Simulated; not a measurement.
# Bi4Cm4, PBE: a self-consistent calculation at fixed positions

Program: an electronic-structure code (development build), plane waves with its own PAW datasets. The cell is strained, with displaced atoms. It was generated, and needn't be a real material.

## Input

Lengths are in Å, energies in eV and positions fractional. Keys for the starting density, mixing and convergence are left out.

```yaml
crystal:
  lattice:
    - [-3.266813, 3.248, 6.483408]
    - [3.277366, -3.217011, 6.47319]
    - [3.264009, 3.224426, 0.010385]
  atoms:
    - { symbol: Bi, position: [0.007593, 0.972627, 0.987498] }
    - { symbol: Bi, position: [0.993568, 0.505093, 0.486797] }
    - { symbol: Bi, position: [0.496852, 0.012047, 0.505053] }
    - { symbol: Bi, position: [0.511791, 0.507304, 0.005567] }
    - { symbol: Cm, position: [0.249265, 0.264749, 0.997234] }
    - { symbol: Cm, position: [0.254626, 0.765128, 0.520353] }
    - { symbol: Cm, position: [0.763086, 0.254888, 0.466312] }
    - { symbol: Cm, position: [0.763509, 0.747169, 0.025754] }
kpoints:
  mp_grid: { grid: [3, 3, 4], shift: [0.5, 0.0, 0.5] }
magnetization:
  spin_polarized: true
scf:
  occupations: { method: fermi_dirac }
hamiltonian:
  pseudopotentials: { kind: paw }
  xc: pbe
basis:
  ecutwfc: 420
```

## Result

- Free energy: -114368.9347 eV per cell, -14296.1168 eV per atom (its zero depends on the PAW datasets)
- Energy extrapolated to zero smearing: -114368.8870 eV per cell
- Valence electrons: 132
- k-points at the start of the run: 18
- Spin: collinear
- Total spin moment of the cell: about 27.8 μB

Electrons near each atom are the smooth valence density's integral over a sphere (radii in Å: Bi 1.40, Cm 1.40). The spheres may overlap, only waves up to 11 Å⁻¹ are summed, and the values aren't ionic charges. The spin moments are the program's own, from other spheres that don't overlap.

| Atom | Electrons | Spin moment, μB |
|---|---|---|
| Bi 1 | 13.07 | -0.06 |
| Bi 2 | 13.08 | -0.06 |
| Bi 3 | 13.02 | -0.07 |
| Bi 4 | 13.03 | -0.07 |
| Cm 5 | 15.26 | 6.79 |
| Cm 6 | 15.30 | 6.71 |
| Cm 7 | 15.28 | 6.75 |
| Cm 8 | 15.32 | 6.70 |

Long-wave Fourier components of the smooth valence density, as its integral over the cell times exp(-iG·r), in electrons:

| h k l | d, Å | Re | Im |
|---|---|---|---|
| 1 0 0 | 7.508 | 2.25 | 0.53 |
| 0 1 0 | 7.492 | -0.94 | 2.34 |
| 1 1 0 | 6.478 | -0.29 | -0.58 |
| 1 -1 0 | 4.599 | -0.28 | -4.94 |
| 0 0 1 | 4.588 | 0.23 | -3.08 |
| 0 1 1 | 3.935 | -4.23 | 5.00 |
| 1 0 -1 | 3.928 | -5.83 | 0.52 |
| 2 1 0 | 3.913 | -0.17 | 1.86 |
| 1 2 0 | 3.906 | 2.25 | 5.39 |
| 1 0 1 | 3.902 | 6.73 | -0.33 |
| 0 1 -1 | 3.891 | -0.27 | -0.12 |
| 2 0 0 | 3.754 | -6.94 | 3.23 |
| 1 1 1 | 3.752 | -6.74 | 5.72 |
| 0 2 0 | 3.746 | -7.40 | 4.94 |

This state isn't known to be the ground state. An open f shell has many self-consistent states, and a run often ends in a higher one.
